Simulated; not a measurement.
# TbBPd3, r2SCAN +U: a self-consistent calculation at fixed positions

Program: an electronic-structure code (development build), plane waves with its own PAW datasets. The cell matches entry 1511299 of the Crystallography Open Database, at 0.983 times its volume per atom.

## Input

Lengths are in Å, energies in eV and positions fractional. Keys for the starting density, mixing and convergence are left out.

```yaml
crystal:
  lattice:
    - [4.11384886, 0.0, 0.0]
    - [0.0, 4.11384886, 0.0]
    - [0.0, 0.0, 4.11384886]
  atoms:
    - { symbol: Tb, position: [0.0, 0.0, 0.0] }
    - { symbol: B, position: [0.5, 0.5, 0.5] }
    - { symbol: Pd, position: [0.0, 0.5, 0.5] }
    - { symbol: Pd, position: [0.5, 0.0, 0.5] }
    - { symbol: Pd, position: [0.5, 0.5, 0.0] }
kpoints:
  mp_grid: { grid: [5, 5, 5], shift: [0.0, 0.0, 0.0] }
magnetization:
  spin_polarized: true
scf:
  occupations: { method: fermi_dirac, width: 0.0463 }
hamiltonian:
  pseudopotentials: { kind: paw }
  xc: r2scan
  hubbard: { projectors: atomic, sites: [{ species: Tb, l: f, u_eff: 7.03 }] }
basis:
  ecutwfc: 500
```

## Result

- Free energy: -31072.7237 eV per cell, -6214.5447 eV per atom (its zero depends on the PAW datasets)
- Energy extrapolated to zero smearing: -31072.7141 eV per cell
- Valence electrons: 76
- k-points at the start of the run: 63 (the crystal's symmetry wasn't imposed)
- Spin: collinear
- Total spin moment of the cell: about 6.3 μB

Electrons near each atom are the smooth valence density's integral over a sphere (radii in Å: Tb 1.40, B 1.15, Pd 1.40). The spheres may overlap, only waves up to 11 Å⁻¹ are summed, and the values aren't ionic charges. The spin moments are the program's own, from other spheres that don't overlap.

| Atom | Electrons | Spin moment, μB |
|---|---|---|
| Tb 1 | 16.82 | 6.08 |
| B 2 | 3.52 | 0.01 |
| Pd 3 | 17.80 | 0.00 |
| Pd 4 | 17.80 | 0.00 |
| Pd 5 | 17.80 | 0.00 |

Eigenvalues of the Hubbard occupation matrices (spin up; spin down):

- Tb 1 4f: 1.00 1.00 1.00 1.00 1.00 1.00 1.00; 0.01 0.01 0.01 0.01 0.01 0.01 1.00

Long-wave Fourier components of the smooth valence density, as its integral over the cell times exp(-iG·r), in electrons:

| h k l | d, Å | Re | Im |
|---|---|---|---|
| 0 0 1 | 4.114 | -2.09 | 0.00 |
| 0 1 0 | 4.114 | -2.09 | 0.00 |
| 1 0 0 | 4.114 | -2.09 | 0.00 |
| 0 1 1 | 2.909 | 1.06 | 0.00 |
| 0 1 -1 | 2.909 | 1.06 | 0.00 |
| 1 0 1 | 2.909 | 1.07 | 0.00 |
| 1 0 -1 | 2.909 | 1.07 | 0.00 |
| 1 1 0 | 2.909 | 1.07 | 0.00 |
| 1 -1 0 | 2.909 | 1.07 | 0.00 |
| 1 1 1 | 2.375 | 36.3 | 0.00 |
| 1 1 -1 | 2.375 | 36.3 | 0.00 |
| 1 -1 1 | 2.375 | 36.3 | 0.00 |
| 1 -1 -1 | 2.375 | 36.3 | 0.00 |
| 0 0 2 | 2.057 | 31.5 | 0.00 |

This state isn't known to be the ground state. An open f shell has many self-consistent states, and a run often ends in a higher one.
